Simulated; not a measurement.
# O3BrSr, r2SCAN: a self-consistent calculation at fixed positions

Program: an electronic-structure code (development build), plane waves with its own PAW datasets. The cell is a known structure type with other elements put in, then strained and with its atoms displaced. It was generated, and needn't be a real material.

## Input

Lengths are in Å, energies in eV and positions fractional. Keys for the starting density, mixing and convergence are left out.

```yaml
crystal:
  lattice:
    - [4.34645, -0.074493, 0.048128]
    - [0.289475, 4.196128, 0.049275]
    - [0.40579, 0.363372, 4.299804]
  atoms:
    - { symbol: O, position: [0.624566, 0.626789, 0.125719] }
    - { symbol: O, position: [0.126414, 0.621191, 0.634549] }
    - { symbol: O, position: [0.62583, 0.134405, 0.626433] }
    - { symbol: Br, position: [0.490733, 0.501398, 0.502419] }
    - { symbol: Sr, position: [0.997037, 0.004339, 0.000382] }
kpoints:
  mp_grid: { grid: [4, 4, 4], shift: [0.5, 0.0, 0.5] }
magnetization:
  spin_polarized: false
scf:
  occupations: { method: cold, width: 0.0353 }
  lower_state_search: "off"
hamiltonian:
  pseudopotentials: { kind: paw }
  xc: r2scan
basis:
  ecutwfc: 500
```

## Result

- Free energy: -8049.2943 eV per cell, -1609.8589 eV per atom (its zero depends on the PAW datasets)
- Energy extrapolated to zero smearing: -8049.2936 eV per cell
- Valence electrons: 35
- k-points at the start of the run: 32
- Spin: not polarised

Electrons near each atom are the smooth valence density's integral over a sphere (radii in Å: O 0.95, Br 1.40, Sr 1.40). The spheres may overlap, only waves up to 11 Å⁻¹ are summed, and the values aren't ionic charges.

| Atom | Electrons |
|---|---|
| O 1 | 5.77 |
| O 2 | 5.78 |
| O 3 | 5.79 |
| Br 4 | 8.08 |
| Sr 5 | 8.07 |

Long-wave Fourier components of the smooth valence density, as its integral over the cell times exp(-iG·r), in electrons:

| h k l | d, Å | Re | Im |
|---|---|---|---|
| 1 0 0 | 4.320 | -1.52 | 3.72 |
| 0 0 1 | 4.291 | -1.24 | 4.14 |
| 0 1 0 | 4.181 | -1.76 | 3.44 |
| 1 0 1 | 3.207 | 8.11 | 4.83 |
| 0 1 1 | 3.151 | 7.88 | 4.35 |
| 1 1 0 | 3.069 | 7.56 | 4.55 |
| 1 -1 0 | 2.944 | 2.61 | 0.37 |
| 1 0 -1 | 2.905 | 2.50 | 0.03 |
| 0 1 -1 | 2.859 | 2.40 | 0.51 |
| 1 1 1 | 2.682 | -6.89 | -8.44 |
| 1 -1 -1 | 2.429 | 9.62 | 8.44 |
| 1 -1 1 | 2.426 | 9.78 | -8.17 |
| 1 1 -1 | 2.345 | 9.61 | -7.90 |
| 2 0 0 | 2.160 | 3.79 | -9.90 |

This state isn't known to be the ground state.
